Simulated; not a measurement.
# In2Sb4Se8Br2, PBE: a self-consistent calculation at fixed positions

Program: an electronic-structure code (development build), plane waves with its own PAW datasets. The cell is strained, with displaced atoms. It was generated, and needn't be a real material.

## Input

Lengths are in Å, energies in eV and positions fractional. Keys for the starting density, mixing and convergence are left out.

```yaml
crystal:
  lattice:
    - [-0.060028, 3.823584, 0.012728]
    - [10.019342, -2.067578, 0.056661]
    - [-4.667523, 1.949637, -10.390822]
  atoms:
    - { symbol: In, position: [0.309676, 0.095691, 0.418066] }
    - { symbol: In, position: [0.638661, 0.882764, 0.567049] }
    - { symbol: Sb, position: [0.059699, 0.310821, 0.207436] }
    - { symbol: Sb, position: [0.921147, 0.676472, 0.771747] }
    - { symbol: Sb, position: [0.345601, 0.69335, 0.086892] }
    - { symbol: Sb, position: [0.715479, 0.322928, 0.921321] }
    - { symbol: Se, position: [0.190675, 0.088709, 0.647417] }
    - { symbol: Se, position: [0.763272, 0.927911, 0.348326] }
    - { symbol: Se, position: [0.685721, 0.488124, 0.127049] }
    - { symbol: Se, position: [0.304058, 0.507297, 0.878826] }
    - { symbol: Se, position: [0.444849, 0.156439, 0.220952] }
    - { symbol: Se, position: [0.547802, 0.874944, 0.805994] }
    - { symbol: Se, position: [0.131994, 0.177707, 0.971962] }
    - { symbol: Se, position: [0.857652, 0.837096, 0.032309] }
    - { symbol: Br, position: [0.922296, 0.335883, 0.531464] }
    - { symbol: Br, position: [0.10012, 0.691872, 0.479316] }
kpoints:
  mp_grid: { grid: [5, 2, 2], shift: [0.5, 0.5, 0.5] }
magnetization:
  spin_polarized: false
scf:
  occupations: { method: fermi_dirac }
  lower_state_search: "off"
hamiltonian:
  pseudopotentials: { kind: paw }
  xc: pbe
basis:
  ecutwfc: 420
```

## Result

- Free energy: -86453.8664 eV per cell, -5403.3667 eV per atom (its zero depends on the PAW datasets)
- Energy extrapolated to zero smearing: -86453.8655 eV per cell
- Valence electrons: 228
- k-points at the start of the run: 10
- Spin: not polarised

Electrons near each atom are the smooth valence density's integral over a sphere (radii in Å: In 1.40, Sb 1.40, Se 1.40, Br 1.40). The spheres may overlap, only waves up to 11 Å⁻¹ are summed, and the values aren't ionic charges.

| Atom | Electrons |
|---|---|
| In 1 | 11.65 |
| In 2 | 11.54 |
| Sb 3 | 13.23 |
| Sb 4 | 12.96 |
| Sb 5 | 13.30 |
| Sb 6 | 13.36 |
| Se 7 | 15.08 |
| Se 8 | 15.26 |
| Se 9 | 15.34 |
| Se 10 | 15.24 |
| Se 11 | 15.27 |
| Se 12 | 15.02 |
| Se 13 | 15.23 |
| Se 14 | 15.16 |
| Br 15 | 6.07 |
| Br 16 | 6.16 |

Long-wave Fourier components of the smooth valence density, as its integral over the cell times exp(-iG·r), in electrons:

| h k l | d, Å | Re | Im |
|---|---|---|---|
| 0 0 1 | 10.367 | 37.5 | -2.57 |
| 0 1 0 | 9.094 | 21.0 | -2.63 |
| 0 1 -1 | 8.897 | -17.0 | 0.09 |
| 0 1 1 | 5.758 | -59.2 | -3.62 |
| 0 1 -2 | 5.609 | -2.49 | -2.41 |
| 0 0 2 | 5.184 | 6.48 | -0.09 |
| 0 2 -1 | 4.991 | -18.7 | 2.21 |
| 0 2 0 | 4.547 | -10.8 | 3.84 |
| 0 2 -2 | 4.449 | 3.53 | -1.80 |
| 0 1 2 | 3.868 | 0.88 | 7.66 |
| 0 1 -3 | 3.792 | -12.3 | -3.49 |
| 1 -1 1 | 3.756 | 3.51 | 2.64 |
| 1 0 0 | 3.718 | -2.28 | 1.23 |
| 1 -1 0 | 3.654 | 20.6 | 6.23 |

This state isn't known to be the ground state.
